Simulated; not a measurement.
# CeS2Na, r2SCAN: a self-consistent calculation at fixed positions

Program: an electronic-structure code (development build), plane waves with its own PAW datasets. The cell is a crystal's, with a point defect. It was generated, and needn't be a real material.

## Input

Lengths are in Å, energies in eV and positions fractional. Keys for the starting density, mixing and convergence are left out.

```yaml
crystal:
  lattice:
    - [1.702818, 3.117121, 0.062008]
    - [-1.848717, 3.201356, 0.079223]
    - [0.012584, -1.935408, 7.535309]
  atoms:
    - { symbol: Ce, position: [0.029327, 0.964441, 0.991575] }
    - { symbol: S, position: [0.644474, 0.580328, 0.82633] }
    - { symbol: Na, position: [0.775563, 0.888975, 0.490734] }
    - { symbol: S, position: [0.402916, 0.430451, 0.196583] }
kpoints:
  mp_grid: { grid: [6, 6, 3], shift: [0.0, 0.5, 0.5] }
magnetization:
  spin_polarized: false
scf:
  occupations: { method: gaussian, width: 0.0462 }
  lower_state_search: "off"
hamiltonian:
  pseudopotentials: { kind: paw }
  xc: r2scan
basis:
  ecutwfc: 500
```

## Result

- Free energy: -9894.1768 eV per cell, -2473.5442 eV per atom (its zero depends on the PAW datasets)
- Energy extrapolated to zero smearing: -9894.1742 eV per cell
- Valence electrons: 33
- k-points at the start of the run: 54
- Spin: not polarised

Electrons near each atom are the smooth valence density's integral over a sphere (radii in Å: Ce 1.40, S 1.32, Na 1.40). The spheres may overlap, only waves up to 11 Å⁻¹ are summed, and the values aren't ionic charges.

| Atom | Electrons |
|---|---|
| Ce 1 | 9.93 |
| S 2 | 5.82 |
| Na 3 | 8.18 |
| S 4 | 5.61 |

Long-wave Fourier components of the smooth valence density, as its integral over the cell times exp(-iG·r), in electrons:

| h k l | d, Å | Re | Im |
|---|---|---|---|
| 0 0 1 | 7.577 | 6.05 | -0.29 |
| 0 0 2 | 3.788 | 8.41 | 2.30 |
| 0 1 0 | 3.139 | 4.79 | 5.64 |
| 1 1 -1 | 3.106 | 3.79 | -5.59 |
| 1 1 0 | 3.075 | 3.21 | 5.64 |
| 0 1 -1 | 3.018 | -0.51 | -3.18 |
| 1 0 0 | 3.012 | 1.68 | 6.33 |
| 1 0 -1 | 2.920 | 4.54 | -7.60 |
| 0 1 1 | 2.794 | -4.45 | -2.93 |
| 1 1 -2 | 2.707 | -2.87 | 5.74 |
| 1 0 1 | 2.692 | -0.85 | -5.96 |
| 1 1 1 | 2.647 | 11.2 | -5.98 |
| 0 1 -2 | 2.558 | 12.1 | 4.19 |
| 0 0 3 | 2.526 | -6.25 | 0.21 |

This state isn't known to be the ground state.
